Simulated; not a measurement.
# BiRh2, a composed functional: a self-consistent calculation at fixed positions

Program: an electronic-structure code (development build), plane waves with its own PAW datasets. The cell is a known structure type with other elements put in, at an estimated volume. It was generated, and needn't be a real material.

## Input

Lengths are in Å, energies in eV and positions fractional. Keys for the starting density, mixing and convergence are left out.

```yaml
crystal:
  lattice:
    - [0.0, 3.061524, 3.061524]
    - [3.061524, 0.0, 3.061524]
    - [3.061524, 3.061524, 0.0]
  atoms:
    - { symbol: Bi, position: [0.0, 0.0, 0.0] }
    - { symbol: Rh, position: [0.25, 0.25, 0.25] }
    - { symbol: Rh, position: [0.75, 0.75, 0.75] }
kpoints:
  mp_grid: { grid: [3, 3, 3], shift: [0, 0, 0] }
magnetization:
  spin_polarized: false
scf:
  occupations: { method: fermi_dirac, width: 0.0269 }
hamiltonian:
  pseudopotentials: { kind: paw }
  xc: { preset: r2scan0, exx: 0.089 }
basis:
  ecutwfc: 500
```

## Result

The hybrid ran on the mesh above. Its free energy and density were then corrected to a 5×5×5 mesh, by adding the change that an r2SCAN run showed between the two meshes.

- Free energy: -25239.4246 eV per cell, -8413.1415 eV per atom (its zero depends on the PAW datasets)
- Valence electrons: 49
- k-points at the start of the run: 4
- Spin: not polarised

Electrons near each atom are the smooth valence density's integral over a sphere (radii in Å: Bi 1.40, Rh 1.40). The spheres may overlap, only waves up to 11 Å⁻¹ are summed, and the values aren't ionic charges.

| Atom | Electrons |
|---|---|
| Bi 1 | 13.21 |
| Rh 2 | 16.34 |
| Rh 3 | 16.34 |

Long-wave Fourier components of the smooth valence density, as its integral over the cell times exp(-iG·r), in electrons:

| h k l | d, Å | Re | Im |
|---|---|---|---|
| 0 0 1 | 3.535 | 9.17 | 0.00 |
| 0 1 0 | 3.535 | 9.17 | 0.00 |
| 1 0 0 | 3.535 | 9.17 | 0.00 |
| 1 1 1 | 3.535 | 9.17 | 0.00 |
| 0 1 1 | 3.062 | -13.8 | 0.00 |
| 1 0 1 | 3.062 | -13.8 | 0.00 |
| 1 1 0 | 3.062 | -13.8 | 0.00 |
| 1 2 1 | 2.165 | 20.1 | 0.00 |
| 2 1 1 | 2.165 | 20.1 | 0.00 |
| 0 1 -1 | 2.165 | 20.1 | 0.00 |
| 1 0 -1 | 2.165 | 20.1 | 0.00 |
| 1 1 2 | 2.165 | 20.1 | 0.00 |
| 1 -1 0 | 2.165 | 20.1 | 0.00 |
| 0 1 2 | 1.846 | 3.65 | 0.00 |

This state isn't known to be the ground state.
